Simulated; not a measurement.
# I6PdCs2, r2SCAN: a self-consistent calculation at fixed positions

Program: an electronic-structure code (development build), plane waves with its own PAW datasets. The cell is a known structure type with other elements put in, then strained and with its atoms displaced. It was generated, and needn't be a real material.

## Input

Lengths are in Å, energies in eV and positions fractional. Keys for the starting density, mixing and convergence are left out.

```yaml
crystal:
  lattice:
    - [-0.110431, 5.507565, 5.709687]
    - [5.643888, -0.120629, 5.719885]
    - [5.616435, 5.49031, -0.093176]
  atoms:
    - { symbol: I, position: [0.762079, 0.236136, 0.244613] }
    - { symbol: I, position: [0.250244, 0.734949, 0.240173] }
    - { symbol: I, position: [0.238842, 0.757855, 0.766529] }
    - { symbol: I, position: [0.759762, 0.262282, 0.751781] }
    - { symbol: I, position: [0.2478, 0.248701, 0.753187] }
    - { symbol: I, position: [0.738221, 0.778972, 0.235901] }
    - { symbol: Pd, position: [0.000582, 0.971743, 0.022562] }
    - { symbol: Cs, position: [0.257181, 0.230095, 0.259847] }
    - { symbol: Cs, position: [0.735285, 0.741972, 0.774165] }
kpoints:
  mp_grid: { grid: [3, 3, 3], shift: [0.0, 0.5, 0.0] }
magnetization:
  spin_polarized: false
scf:
  occupations: { method: fermi_dirac }
  lower_state_search: "off"
hamiltonian:
  pseudopotentials: { kind: paw }
  xc: r2scan
basis:
  ecutwfc: 500
```

## Result

- Free energy: -63533.7620 eV per cell, -7059.3069 eV per atom (its zero depends on the PAW datasets)
- Energy extrapolated to zero smearing: -63533.7133 eV per cell
- Valence electrons: 138
- k-points at the start of the run: 14
- Spin: not polarised

Electrons near each atom are the smooth valence density's integral over a sphere (radii in Å: I 1.40, Pd 1.40, Cs 1.40). The spheres may overlap, only waves up to 11 Å⁻¹ are summed, and the values aren't ionic charges.

| Atom | Electrons |
|---|---|
| I 1 | 15.06 |
| I 2 | 15.09 |
| I 3 | 15.08 |
| I 4 | 15.05 |
| I 5 | 15.04 |
| I 6 | 15.09 |
| Pd 7 | 17.19 |
| Cs 8 | 6.68 |
| Cs 9 | 6.68 |

Long-wave Fourier components of the smooth valence density, as its integral over the cell times exp(-iG·r), in electrons:

| h k l | d, Å | Re | Im |
|---|---|---|---|
| 0 1 0 | 6.606 | 18.8 | 2.59 |
| 1 0 0 | 6.588 | 17.5 | -0.16 |
| 0 0 1 | 6.559 | 21.5 | -2.28 |
| 1 1 1 | 6.418 | 22.7 | 0.47 |
| 1 1 0 | 5.760 | 31.6 | 2.37 |
| 0 1 1 | 5.684 | 31.8 | 0.72 |
| 1 0 1 | 5.557 | 31.4 | 0.08 |
| 1 0 -1 | 4.076 | -1.91 | 0.71 |
| 0 1 -1 | 4.037 | -2.31 | 11.0 |
| 1 -1 0 | 4.024 | -2.28 | 1.63 |
| 1 2 1 | 4.016 | -2.50 | 6.40 |
| 2 1 1 | 3.963 | -1.56 | -0.06 |
| 1 1 2 | 3.925 | -1.45 | -1.17 |
| 1 1 -1 | 3.482 | 8.80 | 4.23 |

This state isn't known to be the ground state.
